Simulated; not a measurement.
# Co2As, r2SCAN: a self-consistent calculation at fixed positions

Program: an electronic-structure code (development build), plane waves with its own PAW datasets. The cell is a known structure type with other elements put in, at an estimated volume. It was generated, and needn't be a real material.

## Input

Lengths are in Å, energies in eV and positions fractional. Keys for the starting density, mixing and convergence are left out.

```yaml
crystal:
  lattice:
    - [0.0, 2.77158, 2.77158]
    - [2.77158, 0.0, 2.77158]
    - [2.77158, 2.77158, 0.0]
  atoms:
    - { symbol: Co, position: [0.25, 0.25, 0.25] }
    - { symbol: Co, position: [0.75, 0.75, 0.75] }
    - { symbol: As, position: [0.0, 0.0, 0.0] }
kpoints:
  mp_grid: { grid: [6, 6, 6], shift: [0.0, 0.0, 0.0] }
magnetization:
  spin_polarized: false
scf:
  occupations: { method: fermi_dirac }
  lower_state_search: "off"
hamiltonian:
  pseudopotentials: { kind: paw }
  xc: r2scan
basis:
  ecutwfc: 500
```

## Result

- Free energy: -15127.3717 eV per cell, -5042.4572 eV per atom (its zero depends on the PAW datasets)
- Energy extrapolated to zero smearing: -15127.3363 eV per cell
- Valence electrons: 49
- k-points at the start of the run: 16
- Spin: not polarised

Electrons near each atom are the smooth valence density's integral over a sphere (radii in Å: Co 1.39, As 1.40). The spheres may overlap, only waves up to 11 Å⁻¹ are summed, and the values aren't ionic charges.

| Atom | Electrons |
|---|---|
| Co 1 | 16.74 |
| Co 2 | 16.74 |
| As 3 | 14.54 |

Long-wave Fourier components of the smooth valence density, as the integral over the cell of the density times exp(-iG·r), in electrons:

| h k l | d, Å | Re | Im |
|---|---|---|---|
| 0 0 1 | 3.200 | 10.4 | 0.00 |
| 0 1 0 | 3.200 | 10.4 | 0.00 |
| 1 0 0 | 3.200 | 10.4 | 0.00 |
| 1 1 1 | 3.200 | 10.4 | 0.00 |
| 0 1 1 | 2.772 | -14.7 | 0.00 |
| 1 0 1 | 2.772 | -14.7 | 0.00 |
| 1 1 0 | 2.772 | -14.7 | 0.00 |
| 0 1 -1 | 1.960 | 25.8 | 0.00 |
| 1 0 -1 | 1.960 | 25.8 | 0.00 |
| 1 1 2 | 1.960 | 25.8 | 0.00 |
| 1 2 1 | 1.960 | 25.8 | 0.00 |
| 1 -1 0 | 1.960 | 25.8 | 0.00 |
| 2 1 1 | 1.960 | 25.8 | 0.00 |
| 0 1 2 | 1.671 | 5.77 | 0.00 |

This state isn't known to be the ground state. Spin polarisation was switched off, and a magnetic state may lie much lower.
